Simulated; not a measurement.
# Pd3ClF6, PBE: a self-consistent calculation at fixed positions

Program: an electronic-structure code (development build), plane waves with its own PAW datasets. The cell is a known structure type with other elements put in, then strained and with its atoms displaced. It was generated, and needn't be a real material.

## Input

Lengths are in Å, energies in eV and positions fractional. Keys for the starting density, mixing and convergence are left out.

```yaml
crystal:
  lattice:
    - [0.089779, 4.206065, 4.101777]
    - [3.963237, 0.153625, 4.037931]
    - [4.004368, 4.183349, 0.112494]
  atoms:
    - { symbol: Pd, position: [0.757242, 0.750875, 0.764179] }
    - { symbol: Pd, position: [0.266441, 0.259353, 0.214437] }
    - { symbol: Pd, position: [0.029636, 0.962281, 0.023892] }
    - { symbol: Cl, position: [0.505242, 0.486629, 0.514495] }
    - { symbol: F, position: [0.281954, 0.713777, 0.699726] }
    - { symbol: F, position: [0.6794, 0.288277, 0.720275] }
    - { symbol: F, position: [0.720128, 0.266536, 0.285821] }
    - { symbol: F, position: [0.301116, 0.67677, 0.306404] }
    - { symbol: F, position: [0.69489, 0.728888, 0.272978] }
    - { symbol: F, position: [0.290451, 0.303075, 0.708326] }
kpoints:
  mp_grid: { grid: [4, 4, 4], shift: [0.5, 0.0, 0.5] }
magnetization:
  spin_polarized: false
scf:
  occupations: { method: cold, width: 0.0231 }
  lower_state_search: "off"
hamiltonian:
  pseudopotentials: { kind: paw }
  xc: pbe
basis:
  ecutwfc: 420
```

## Result

- Free energy: -26827.1488 eV per cell, -2682.7149 eV per atom (its zero depends on the PAW datasets)
- Energy extrapolated to zero smearing: -26827.1492 eV per cell
- Valence electrons: 103
- k-points at the start of the run: 32
- Spin: not polarised

Electrons near each atom are the smooth valence density's integral over a sphere (radii in Å: Pd 1.40, Cl 1.28, F 0.96). The spheres may overlap, only waves up to 11 Å⁻¹ are summed, and the values aren't ionic charges.

| Atom | Electrons |
|---|---|
| Pd 1 | 16.94 |
| Pd 2 | 16.95 |
| Pd 3 | 17.02 |
| Cl 4 | 8.89 |
| F 5 | 6.81 |
| F 6 | 6.84 |
| F 7 | 6.73 |
| F 8 | 6.77 |
| F 9 | 6.74 |
| F 10 | 6.82 |

Long-wave Fourier components of the smooth valence density, as its integral over the cell times exp(-iG·r), in electrons:

| h k l | d, Å | Re | Im |
|---|---|---|---|
| 1 1 1 | 4.779 | -3.77 | -1.89 |
| 1 0 0 | 4.638 | -1.82 | -2.92 |
| 0 0 1 | 4.607 | 5.32 | -1.67 |
| 0 1 0 | 4.546 | -0.34 | 2.84 |
| 1 0 1 | 4.113 | 4.01 | -2.99 |
| 1 1 0 | 4.011 | 3.87 | 7.13 |
| 0 1 1 | 3.937 | 3.51 | -1.08 |
| 2 1 1 | 2.935 | 30.7 | -6.70 |
| 1 1 2 | 2.891 | 28.5 | -3.17 |
| 1 2 1 | 2.825 | 28.1 | 1.38 |
| 0 1 -1 | 2.812 | 27.6 | 2.43 |
| 1 -1 0 | 2.800 | 27.9 | -3.25 |
| 1 0 -1 | 2.794 | 27.2 | -1.34 |
| 2 1 2 | 2.521 | 12.2 | -4.40 |

This state isn't known to be the ground state.
